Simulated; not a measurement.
# P4Ni4Ti4, RPBE: a self-consistent calculation at fixed positions

Program: an electronic-structure code (development build), plane waves with its own PAW datasets. The cell is a known structure type with other elements put in, at an estimated volume. It was generated, and needn't be a real material.

## Input

Lengths are in Å, energies in eV and positions fractional. Keys for the starting density, mixing and convergence are left out.

```yaml
crystal:
  lattice:
    - [5.93287405, 0.0, 0.0]
    - [0.0, 3.78788742, 0.0]
    - [0.0, 0.0, 6.82601556]
  atoms:
    - { symbol: P, position: [0.7567, 0.25, 0.3823] }
    - { symbol: P, position: [0.7433, 0.75, 0.8823] }
    - { symbol: P, position: [0.2567, 0.25, 0.1177] }
    - { symbol: P, position: [0.2433, 0.75, 0.6177] }
    - { symbol: Ni, position: [0.0262, 0.25, 0.8295] }
    - { symbol: Ni, position: [0.4738, 0.75, 0.3295] }
    - { symbol: Ni, position: [0.5262, 0.25, 0.6705] }
    - { symbol: Ni, position: [0.9738, 0.75, 0.1705] }
    - { symbol: Ti, position: [0.1418, 0.25, 0.4325] }
    - { symbol: Ti, position: [0.3582, 0.75, 0.9325] }
    - { symbol: Ti, position: [0.6418, 0.25, 0.0675] }
    - { symbol: Ti, position: [0.8582, 0.75, 0.5675] }
kpoints:
  mp_grid: { grid: [3, 5, 3], shift: [0.0, 0.0, 0.5] }
magnetization:
  spin_polarized: false
scf:
  occupations: { method: fermi_dirac }
  lower_state_search: "off"
hamiltonian:
  pseudopotentials: { kind: paw }
  xc: rpbe
basis:
  ecutwfc: 420
```

## Result

- Free energy: -36435.7172 eV per cell, -3036.3098 eV per atom (its zero depends on the PAW datasets)
- Energy extrapolated to zero smearing: -36435.5807 eV per cell
- Valence electrons: 140
- k-points at the start of the run: 12
- Spin: not polarised

Electrons near each atom are the smooth valence density's integral over a sphere (radii in Å: P 1.39, Ni 1.38, Ti 1.40). The spheres may overlap, only waves up to 11 Å⁻¹ are summed, and the values aren't ionic charges.

| Atom | Electrons |
|---|---|
| P 1 | 5.22 |
| P 2 | 5.22 |
| P 3 | 5.22 |
| P 4 | 5.22 |
| Ni 5 | 17.68 |
| Ni 6 | 17.68 |
| Ni 7 | 17.68 |
| Ni 8 | 17.68 |
| Ti 9 | 11.58 |
| Ti 10 | 11.58 |
| Ti 11 | 11.58 |
| Ti 12 | 11.58 |

Long-wave Fourier components of the smooth valence density, as its integral over the cell times exp(-iG·r), in electrons:

| h k l | d, Å | Re | Im |
|---|---|---|---|
| 1 0 1 | 4.478 | 7.65 | 0.00 |
| 1 0 -1 | 4.478 | 7.65 | 0.00 |
| 0 0 2 | 3.413 | -8.93 | 0.00 |
| 0 1 1 | 3.312 | 31.0 | 0.00 |
| 0 1 -1 | 3.312 | -31.0 | 0.00 |
| 2 0 0 | 2.966 | 38.4 | 0.00 |
| 1 0 2 | 2.958 | 17.4 | 0.00 |
| 1 0 -2 | 2.958 | -17.4 | 0.00 |
| 1 1 1 | 2.892 | 11.0 | 0.00 |
| 1 1 -1 | 2.892 | 11.0 | 0.00 |
| 1 -1 1 | 2.892 | -11.0 | 0.00 |
| 1 -1 -1 | 2.892 | -11.0 | 0.00 |
| 2 0 1 | 2.721 | 4.12 | 0.00 |
| 2 0 -1 | 2.721 | -4.12 | 0.00 |

This state isn't known to be the ground state.
